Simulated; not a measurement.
# Te2Dy6Fe, r2SCAN +U: a self-consistent calculation at fixed positions

Program: an electronic-structure code (development build), plane waves with its own PAW datasets. The cell matches entry 1525680 of the Crystallography Open Database, at 0.963 times its volume per atom.

## Input

Lengths are in Å, energies in eV and positions fractional. Keys for the starting density, mixing and convergence are left out.

```yaml
crystal:
  lattice:
    - [8.13435068, 0.0, 0.0]
    - [-4.06717534, 7.04455905, 0.0]
    - [0.0, 0.0, 3.96119965]
  atoms:
    - { symbol: Te, position: [0.3333, 0.6667, 0.0] }
    - { symbol: Te, position: [0.6667, 0.3333, 0.0] }
    - { symbol: Dy, position: [0.6011, 0.0, 0.5] }
    - { symbol: Dy, position: [0.3989, 0.3989, 0.5] }
    - { symbol: Dy, position: [0.0, 0.6011, 0.5] }
    - { symbol: Fe, position: [0.0, 0.0, 0.5] }
    - { symbol: Dy, position: [0.2385, 0.0, 0.0] }
    - { symbol: Dy, position: [0.7615, 0.7615, 0.0] }
    - { symbol: Dy, position: [0.0, 0.2385, 0.0] }
kpoints:
  mp_grid: { grid: [3, 3, 5], shift: [0.0, 0.0, 0.0] }
magnetization:
  spin_polarized: false
scf:
  occupations: { method: fermi_dirac }
hamiltonian:
  pseudopotentials: { kind: paw }
  xc: r2scan
  hubbard:
    projectors: atomic
    sites:
      - { species: Dy, l: f, u_eff: 3.38 }
      - { species: Fe, l: d, u_eff: 4.26 }
basis:
  ecutwfc: 500
```

## Result

- Free energy: -82150.9330 eV per cell, -9127.8814 eV per atom (its zero depends on the PAW datasets)
- Energy extrapolated to zero smearing: -82150.6939 eV per cell
- Valence electrons: 168
- k-points at the start of the run: 23 (the crystal's symmetry wasn't imposed)
- Spin: not polarised

Electrons near each atom are the smooth valence density's integral over a sphere (radii in Å: Te 1.40, Dy 1.40, Fe 1.40). The spheres may overlap, only waves up to 11 Å⁻¹ are summed, and the values aren't ionic charges.

| Atom | Electrons |
|---|---|
| Te 1 | 14.34 |
| Te 2 | 14.34 |
| Dy 3 | 17.96 |
| Dy 4 | 17.97 |
| Dy 5 | 17.96 |
| Fe 6 | 15.74 |
| Dy 7 | 18.02 |
| Dy 8 | 18.02 |
| Dy 9 | 18.03 |

Eigenvalues of the Hubbard occupation matrices (for one spin):

- Dy 3 4f: 0.00 0.00 0.90 0.99 0.99 1.00 1.00
- Dy 4 4f: 0.00 0.01 0.90 0.99 0.99 1.00 1.00
- Dy 5 4f: 0.00 0.00 0.90 0.99 0.99 1.00 1.00
- Fe 6 3d: 0.24 0.76 0.90 0.91 0.93
- Dy 7 4f: 0.00 0.01 0.85 0.99 0.99 1.00 1.00
- Dy 8 4f: 0.00 0.01 0.84 0.99 0.99 1.00 1.00
- Dy 9 4f: 0.00 0.01 0.86 0.99 0.99 1.00 1.00

Long-wave Fourier components of the smooth valence density, as its integral over the cell times exp(-iG·r), in electrons:

| h k l | d, Å | Re | Im |
|---|---|---|---|
| 0 1 0 | 7.045 | 10.5 | 0.01 |
| 1 0 0 | 7.045 | 10.5 | 0.01 |
| 1 -1 0 | 7.045 | 10.5 | -0.01 |
| 1 1 0 | 4.067 | 4.02 | 4.53 |
| 1 -2 0 | 4.067 | 4.05 | 4.44 |
| 2 -1 0 | 4.067 | 4.06 | -4.45 |
| 0 0 1 | 3.961 | 9.80 | -0.01 |
| 0 2 0 | 3.522 | 10.4 | 0.04 |
| 2 0 0 | 3.522 | 10.4 | 0.04 |
| 2 -2 0 | 3.522 | 10.4 | -0.01 |
| 0 1 1 | 3.453 | 1.39 | 0.00 |
| 0 1 -1 | 3.453 | 1.38 | 0.02 |
| 1 0 1 | 3.453 | 1.39 | 0.00 |
| 1 0 -1 | 3.453 | 1.39 | 0.01 |

This state isn't known to be the ground state.
